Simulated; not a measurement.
# NaRbS2, BLYP: a self-consistent calculation at fixed positions

Program: an electronic-structure code (development build), plane waves with its own PAW datasets. The cell is a known structure type with other elements put in, at an estimated volume. It was generated, and needn't be a real material.

## Input

Lengths are in Å, energies in eV and positions fractional. Keys for the starting density, mixing and convergence are left out.

```yaml
crystal:
  lattice:
    - [2.075072, 3.594129, 0.0]
    - [-2.075072, 3.594129, 0.0]
    - [0.0, -2.396082, 7.083317]
  atoms:
    - { symbol: Na, position: [0.0, 0.0, 0.0] }
    - { symbol: Rb, position: [0.5, 0.5, 0.5] }
    - { symbol: S, position: [0.24238, 0.24238, 0.72714] }
    - { symbol: S, position: [0.75762, 0.75762, 0.27286] }
kpoints:
  mp_grid: { grid: [5, 5, 3], shift: [0.5, 0.5, 0.5] }
magnetization:
  spin_polarized: false
scf:
  occupations: { method: fermi_dirac, width: 0.0319 }
  lower_state_search: "off"
hamiltonian:
  pseudopotentials: { kind: paw }
  xc: blyp
basis:
  ecutwfc: 420
```

## Result

- Free energy: -6582.7308 eV per cell, -1645.6827 eV per atom (its zero depends on the PAW datasets)
- Energy extrapolated to zero smearing: -6582.7125 eV per cell
- Valence electrons: 30
- k-points at the start of the run: 24
- Spin: not polarised

Electrons near each atom are the smooth valence density's integral over a sphere (radii in Å: Na 1.40, Rb 1.40, S 1.32). The spheres may overlap, only waves up to 11 Å⁻¹ are summed, and the values aren't ionic charges.

| Atom | Electrons |
|---|---|
| Na 1 | 8.18 |
| Rb 2 | 7.62 |
| S 3 | 5.11 |
| S 4 | 5.11 |

Long-wave Fourier components of the smooth valence density, as its integral over the cell times exp(-iG·r), in electrons:

| h k l | d, Å | Re | Im |
|---|---|---|---|
| 0 0 1 | 7.083 | -0.83 | 0.00 |
| 0 1 0 | 3.544 | 2.32 | 0.00 |
| 1 1 -1 | 3.544 | 2.32 | 0.00 |
| 1 0 0 | 3.544 | 2.32 | 0.00 |
| 0 0 2 | 3.542 | 5.67 | 0.00 |
| 0 1 -1 | 3.405 | 5.44 | 0.00 |
| 1 0 -1 | 3.405 | 5.44 | 0.00 |
| 1 1 0 | 3.405 | 5.43 | 0.00 |
| 0 1 1 | 2.977 | 15.9 | 0.00 |
| 1 0 1 | 2.977 | 15.9 | 0.00 |
| 1 1 -2 | 2.977 | 15.9 | 0.00 |
| 0 1 -2 | 2.744 | 3.76 | 0.00 |
| 1 1 1 | 2.744 | 3.75 | 0.00 |
| 1 0 -2 | 2.744 | 3.76 | 0.00 |

This state isn't known to be the ground state.
